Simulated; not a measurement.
# S2Na4, a composed functional: a self-consistent calculation at fixed positions

Program: an electronic-structure code (development build), plane waves with its own PAW datasets. The cell is strained, with displaced atoms. It was generated, and needn't be a real material.

## Input

Lengths are in Å, energies in eV and positions fractional. Keys for the starting density, mixing and convergence are left out.

```yaml
crystal:
  lattice:
    - [5.470256, 0.078181, 0.030384]
    - [-2.667421, 4.596576, -0.065176]
    - [0.040558, -0.077044, 7.576368]
  atoms:
    - { symbol: S, position: [0.314803, 0.774864, 0.202553] }
    - { symbol: S, position: [0.691438, 0.257625, 0.818836] }
    - { symbol: Na, position: [0.070671, 0.059024, 0.009319] }
    - { symbol: Na, position: [0.024948, 0.052054, 0.51476] }
    - { symbol: Na, position: [0.760463, 0.474099, 0.277594] }
    - { symbol: Na, position: [0.316651, 0.672338, 0.760432] }
kpoints:
  mp_grid: { grid: [4, 4, 3], shift: [0.5, 0.5, 0.0] }
magnetization:
  spin_polarized: false
scf:
  occupations: { method: cold, width: 0.2364 }
  lower_state_search: "off"
hamiltonian:
  pseudopotentials: { kind: paw }
  xc:
    exchange: { pbe: { weight: 1.0, kappa: 1.196, mu: 0.2704 } }
    correlation: pbesol
basis:
  ecutwfc: 420
```

## Result

- Free energy: -7826.1134 eV per cell, -1304.3522 eV per atom (its zero depends on the PAW datasets)
- Energy extrapolated to zero smearing: -7826.1134 eV per cell
- Valence electrons: 48
- k-points at the start of the run: 24
- Spin: not polarised

Electrons near each atom are the smooth valence density's integral over a sphere (radii in Å: S 1.32, Na 1.40). The spheres may overlap, only waves up to 11 Å⁻¹ are summed, and the values aren't ionic charges.

| Atom | Electrons |
|---|---|
| S 1 | 5.15 |
| S 2 | 5.13 |
| Na 3 | 8.15 |
| Na 4 | 8.11 |
| Na 5 | 8.19 |
| Na 6 | 8.18 |

Long-wave Fourier components of the smooth valence density, as its integral over the cell times exp(-iG·r), in electrons:

| h k l | d, Å | Re | Im |
|---|---|---|---|
| 0 0 1 | 7.575 | 3.15 | 0.12 |
| 1 0 0 | 4.771 | 8.31 | -3.77 |
| 1 -1 0 | 4.651 | -0.14 | -1.42 |
| 0 1 0 | 4.633 | 3.68 | 0.24 |
| 1 0 -1 | 4.038 | -8.62 | -0.23 |
| 1 0 1 | 4.035 | 4.85 | -6.20 |
| 1 -1 1 | 4.000 | -13.0 | -2.78 |
| 0 1 -1 | 3.990 | 1.14 | -3.36 |
| 1 -1 -1 | 3.928 | 8.11 | 1.72 |
| 0 1 1 | 3.916 | 0.78 | 2.99 |
| 0 0 2 | 3.787 | -5.34 | 1.97 |
| 1 0 -2 | 2.968 | 21.1 | -1.42 |
| 1 -1 2 | 2.966 | 24.7 | -1.73 |
| 1 0 2 | 2.965 | 11.0 | -5.93 |

This state isn't known to be the ground state.
